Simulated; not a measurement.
# CoBe2, a composed functional: a self-consistent calculation at fixed positions

Program: an electronic-structure code (development build), plane waves with its own PAW datasets. The cell is a known structure type with other elements put in, at an estimated volume. It was generated, and needn't be a real material.

## Input

Lengths are in Å, energies in eV and positions fractional. Keys for the starting density, mixing and convergence are left out.

```yaml
crystal:
  lattice:
    - [1.346284, 2.331829, 0.0]
    - [-1.346284, 2.331829, 0.0]
    - [0.0, 0.0, 4.477856]
  atoms:
    - { symbol: Co, position: [0.0, 0.0, 0.0] }
    - { symbol: Be, position: [0.33333, 0.33334, 0.25] }
    - { symbol: Be, position: [0.66667, 0.66666, 0.75] }
kpoints:
  mp_grid: { grid: [5, 5, 3], shift: [0, 0, 0] }
magnetization:
  spin_polarized: false
scf:
  occupations: { method: gaussian, width: 0.0237 }
hamiltonian:
  pseudopotentials: { kind: paw }
  xc:
    exchange: hjs_pbesol
    correlation: pbesol
    exx: { coeff: 0.271, omega: 0.247 }
basis:
  ecutwfc: 420
```

## Result

The hybrid ran on the mesh above. Its free energy and density were then corrected to a 8×8×4 mesh, by adding the change that a PBEsol run showed between the two meshes.

- Free energy: -5280.7536 eV per cell, -1760.2512 eV per atom (its zero depends on the PAW datasets)
- Valence electrons: 21
- k-points at the start of the run: 12
- Spin: not polarised

Electrons near each atom are the smooth valence density's integral over a sphere (radii in Å: Co 1.39, Be 1.31). The spheres may overlap, only waves up to 11 Å⁻¹ are summed, and the values aren't ionic charges.

| Atom | Electrons |
|---|---|
| Co 1 | 17.85 |
| Be 2 | 2.95 |
| Be 3 | 2.95 |

Long-wave Fourier components of the smooth valence density, as its integral over the cell times exp(-iG·r), in electrons:

| h k l | d, Å | Re | Im |
|---|---|---|---|
| 0 0 1 | 4.478 | 14.9 | 0.00 |
| 1 1 0 | 2.332 | 10.7 | 0.00 |
| 0 1 0 | 2.332 | 10.7 | 0.00 |
| 1 0 0 | 2.332 | 10.7 | 0.00 |
| 0 0 2 | 2.239 | 10.1 | 0.00 |
| 1 1 1 | 2.068 | 9.88 | 0.00 |
| 1 1 -1 | 2.068 | 9.69 | 0.00 |
| 0 1 1 | 2.068 | 9.69 | 0.00 |
| 0 1 -1 | 2.068 | 9.88 | 0.00 |
| 1 0 1 | 2.068 | 9.69 | 0.00 |
| 1 0 -1 | 2.068 | 9.88 | 0.00 |
| 0 1 2 | 1.615 | 7.60 | 0.00 |
| 0 1 -2 | 1.615 | 7.80 | 0.00 |
| 1 0 2 | 1.615 | 7.60 | 0.00 |

This state isn't known to be the ground state.
